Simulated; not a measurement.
# Pt6Bi2Ag2, r2SCAN: a self-consistent calculation at fixed positions

Program: an electronic-structure code (development build), plane waves with its own PAW datasets. The cell is a known structure type with other elements put in, at an estimated volume. It was generated, and needn't be a real material.

## Input

Lengths are in Å, energies in eV and positions fractional. Keys for the starting density, mixing and convergence are left out.

```yaml
crystal:
  lattice:
    - [6.236095, 0.0, 0.0]
    - [-3.118048, 5.400618, 0.0]
    - [0.0, -3.600408, 5.939458]
  atoms:
    - { symbol: Pt, position: [0.5375, 0.479, 0.7815] }
    - { symbol: Pt, position: [0.3025, 0.84, 0.7815] }
    - { symbol: Pt, position: [0.9415, 0.244, 0.7815] }
    - { symbol: Pt, position: [0.4625, 0.521, 0.2185] }
    - { symbol: Pt, position: [0.6975, 0.16, 0.2185] }
    - { symbol: Pt, position: [0.0585, 0.756, 0.2185] }
    - { symbol: Bi, position: [0.3404, 0.6808, 0.0212] }
    - { symbol: Bi, position: [0.6596, 0.3192, 0.9788] }
    - { symbol: Ag, position: [0.1312, 0.2624, 0.3936] }
    - { symbol: Ag, position: [0.8688, 0.7376, 0.6064] }
kpoints:
  mp_grid: { grid: [4, 4, 3], shift: [0.0, 0.0, 0.0] }
magnetization:
  spin_polarized: false
scf:
  occupations: { method: fermi_dirac }
  lower_state_search: "off"
hamiltonian:
  pseudopotentials: { kind: paw }
  xc: r2scan
basis:
  ecutwfc: 500
```

## Result

- Free energy: -115235.8530 eV per cell, -11523.5853 eV per atom (its zero depends on the PAW datasets)
- Energy extrapolated to zero smearing: -115235.7899 eV per cell
- Valence electrons: 176
- k-points at the start of the run: 26
- Spin: not polarised

Electrons near each atom are the smooth valence density's integral over a sphere (radii in Å: Pt 1.40, Bi 1.40, Ag 1.40). The spheres may overlap, only waves up to 11 Å⁻¹ are summed, and the values aren't ionic charges.

| Atom | Electrons |
|---|---|
| Pt 1 | 17.37 |
| Pt 2 | 17.37 |
| Pt 3 | 17.37 |
| Pt 4 | 17.37 |
| Pt 5 | 17.37 |
| Pt 6 | 17.37 |
| Bi 7 | 14.24 |
| Bi 8 | 14.24 |
| Ag 9 | 18.15 |
| Ag 10 | 18.15 |

Long-wave Fourier components of the smooth valence density, as its integral over the cell times exp(-iG·r), in electrons:

| h k l | d, Å | Re | Im |
|---|---|---|---|
| 0 0 1 | 5.939 | 16.5 | 0.00 |
| 1 0 0 | 5.168 | -1.29 | 0.00 |
| 1 -1 0 | 5.168 | -1.29 | 0.00 |
| 0 1 -1 | 5.168 | -1.29 | 0.00 |
| 1 0 -1 | 4.618 | -23.7 | 0.00 |
| 1 -1 1 | 4.618 | -23.7 | 0.00 |
| 0 1 0 | 4.618 | -23.7 | 0.00 |
| 0 1 -2 | 3.436 | -32.0 | 0.00 |
| 1 0 1 | 3.436 | -32.0 | 0.00 |
| 1 -1 -1 | 3.436 | -32.0 | 0.00 |
| 1 1 -1 | 3.118 | 11.3 | 0.00 |
| 1 -2 1 | 3.118 | 11.3 | 0.00 |
| 2 -1 0 | 3.118 | 11.3 | 0.00 |
| 0 1 1 | 2.974 | -14.3 | 0.00 |

This state isn't known to be the ground state.
